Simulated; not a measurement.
# Be7, PBE: a self-consistent calculation at fixed positions

Program: an electronic-structure code (development build), plane waves with its own PAW datasets. The system is an isolated atom, molecule or cluster in a periodic box.

## Input

Lengths are in Å, energies in eV and positions fractional. Keys for the starting density, mixing and convergence are left out.

```yaml
crystal:
  lattice:
    - [13.561764, 0.0, 0.0]
    - [0.0, 11.957805, 0.0]
    - [0.0, 0.0, 11.897209]
  atoms:
    - { symbol: Be, position: [0.500730173, 0.462194454, 0.435191568], spin: 0.2857 }
    - { symbol: Be, position: [0.443871282, 0.445117928, 0.612822337], spin: 0.2857 }
    - { symbol: Be, position: [0.602162016, 0.398109702, 0.563738501], spin: 0.2857 }
    - { symbol: Be, position: [0.551300436, 0.57835977, 0.570063783], spin: 0.2857 }
    - { symbol: Be, position: [0.607326878, 0.601890298, 0.387878773], spin: 0.2857 }
    - { symbol: Be, position: [0.344098605, 0.496860544, 0.482698982], spin: 0.2857 }
    - { symbol: Be, position: [0.655901395, 0.421801313, 0.387177663], spin: 0.2857 }
kpoints:
  mp_grid: { grid: [1, 1, 1], shift: [0.0, 0.0, 0.0] }
magnetization:
  spin_polarized: true
scf:
  occupations: { method: fermi_dirac }
hamiltonian:
  pseudopotentials: { kind: paw }
  xc: pbe
basis:
  ecutwfc: 420
```

## Result

- Free energy: -632.9536 eV per cell, -90.4219 eV per atom (its zero depends on the PAW datasets)
- Energy extrapolated to zero smearing: -632.9006 eV per cell
- Valence electrons: 14
- k-points at the start of the run: 1
- Spin: collinear
- Total spin moment of the cell: about 2.0 μB

Electrons near each atom are the smooth valence density's integral over a sphere (radii in Å: Be 1.31). The spheres may overlap, only waves up to 11 Å⁻¹ are summed, and the values aren't ionic charges. The spin moments are the program's own, from other spheres that don't overlap.

| Atom | Electrons | Spin moment, μB |
|---|---|---|
| Be 1 | 1.77 | 0.06 |
| Be 2 | 1.59 | 0.17 |
| Be 3 | 1.52 | 0.05 |
| Be 4 | 1.48 | 0.05 |
| Be 5 | 1.37 | 0.09 |
| Be 6 | 1.32 | 0.19 |
| Be 7 | 1.41 | -0.05 |

Long-wave Fourier components of the smooth valence density, as its integral over the cell times exp(-iG·r), in electrons:

| h k l | d, Å | Re | Im |
|---|---|---|---|
| 1 0 0 | 13.562 | -10.5 | 2.24 |
| 0 1 0 | 11.958 | -11.6 | -1.08 |
| 0 0 1 | 11.897 | -11.0 | -0.60 |
| 1 1 0 | 8.969 | 8.83 | -0.80 |
| 1 -1 0 | 8.969 | 8.56 | -2.22 |
| 1 0 1 | 8.944 | 9.44 | -1.48 |
| 1 0 -1 | 8.944 | 7.01 | -1.54 |
| 0 1 1 | 8.434 | 9.55 | 1.39 |
| 0 1 -1 | 8.434 | 8.70 | 0.42 |
| 1 1 1 | 7.162 | -8.36 | 0.36 |
| 1 1 -1 | 7.162 | -5.64 | 0.36 |
| 1 -1 1 | 7.162 | -7.33 | 1.52 |
| 1 -1 -1 | 7.162 | -6.09 | 1.57 |
| 2 0 0 | 6.781 | 3.67 | -2.82 |

This state isn't known to be the ground state.
